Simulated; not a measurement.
# Mg2Sn2Ni4, r2SCAN: a self-consistent calculation at fixed positions

Program: an electronic-structure code (development build), plane waves with its own PAW datasets. The cell is a slab in vacuum. It was generated, and needn't be a real material.

## Input

Lengths are in Å, energies in eV and positions fractional. Keys for the starting density, mixing and convergence are left out.

```yaml
crystal:
  lattice:
    - [4.233439, 0.0, 0.0]
    - [2.257296, -3.842304, 0.0]
    - [0.0, 0.0, 18.028864]
  atoms:
    - { symbol: Mg, position: [0.328635, 0.269319, 0.123896], spin: 0.0 }
    - { symbol: Mg, position: [0.074946, 0.904434, 0.322004], spin: 0.0 }
    - { symbol: Sn, position: [0.954388, 0.965267, 0.027288], spin: 0.0 }
    - { symbol: Sn, position: [0.685158, 0.599273, 0.226104], spin: 0.0 }
    - { symbol: Ni, position: [0.020868, 0.921455, 0.173029], spin: 2.0 }
    - { symbol: Ni, position: [0.766547, 0.549334, 0.369506], spin: 2.0 }
    - { symbol: Ni, position: [0.654509, 0.61548, 0.074126], spin: 2.0 }
    - { symbol: Ni, position: [0.388921, 0.23536, 0.273433], spin: 2.0 }
kpoints:
  mp_grid: { grid: [5, 5, 1], shift: [0.5, 0.5, 0.0] }
magnetization:
  spin_polarized: true
scf:
  occupations: { method: fermi_dirac }
hamiltonian:
  pseudopotentials: { kind: paw }
  xc: r2scan
basis:
  ecutwfc: 500
```

## Result

- Free energy: -39309.3091 eV per cell, -4913.6636 eV per atom (its zero depends on the PAW datasets)
- Energy extrapolated to zero smearing: -39309.2192 eV per cell
- Valence electrons: 120
- k-points at the start of the run: 13
- Spin: collinear
- Total spin moment of the cell: about 0.6 μB

Electrons near each atom are the smooth valence density's integral over a sphere (radii in Å: Mg 1.40, Sn 1.40, Ni 1.38). The spheres may overlap, only waves up to 11 Å⁻¹ are summed, and the values aren't ionic charges. The spin moments are the program's own, from other spheres that don't overlap.

| Atom | Electrons | Spin moment, μB |
|---|---|---|
| Mg 1 | 9.22 | 0.00 |
| Mg 2 | 9.16 | -0.01 |
| Sn 3 | 12.28 | 0.01 |
| Sn 4 | 12.49 | 0.00 |
| Ni 5 | 17.71 | 0.06 |
| Ni 6 | 17.28 | 0.44 |
| Ni 7 | 17.63 | 0.06 |
| Ni 8 | 17.62 | 0.13 |

Long-wave Fourier components of the smooth valence density, as its integral over the cell times exp(-iG·r), in electrons:

| h k l | d, Å | Re | Im |
|---|---|---|---|
| 0 0 1 | 18.029 | 27.8 | -86.2 |
| 0 0 2 | 9.014 | -23.3 | -16.1 |
| 0 0 3 | 6.010 | 14.2 | -9.46 |
| 0 0 4 | 4.507 | -5.86 | -20.4 |
| 0 1 0 | 3.842 | -3.80 | 11.1 |
| 1 1 0 | 3.765 | 3.15 | -11.9 |
| 0 1 1 | 3.758 | 13.9 | 10.2 |
| 0 1 -1 | 3.758 | 6.43 | 3.41 |
| 1 1 1 | 3.685 | 4.59 | 4.28 |
| 1 1 -1 | 3.685 | 16.4 | 1.29 |
| 1 0 0 | 3.650 | 4.95 | 16.5 |
| 0 0 5 | 3.606 | -0.92 | -2.18 |
| 1 0 1 | 3.578 | 8.84 | 1.49 |
| 1 0 -1 | 3.578 | -3.43 | 2.64 |

This state isn't known to be the ground state.
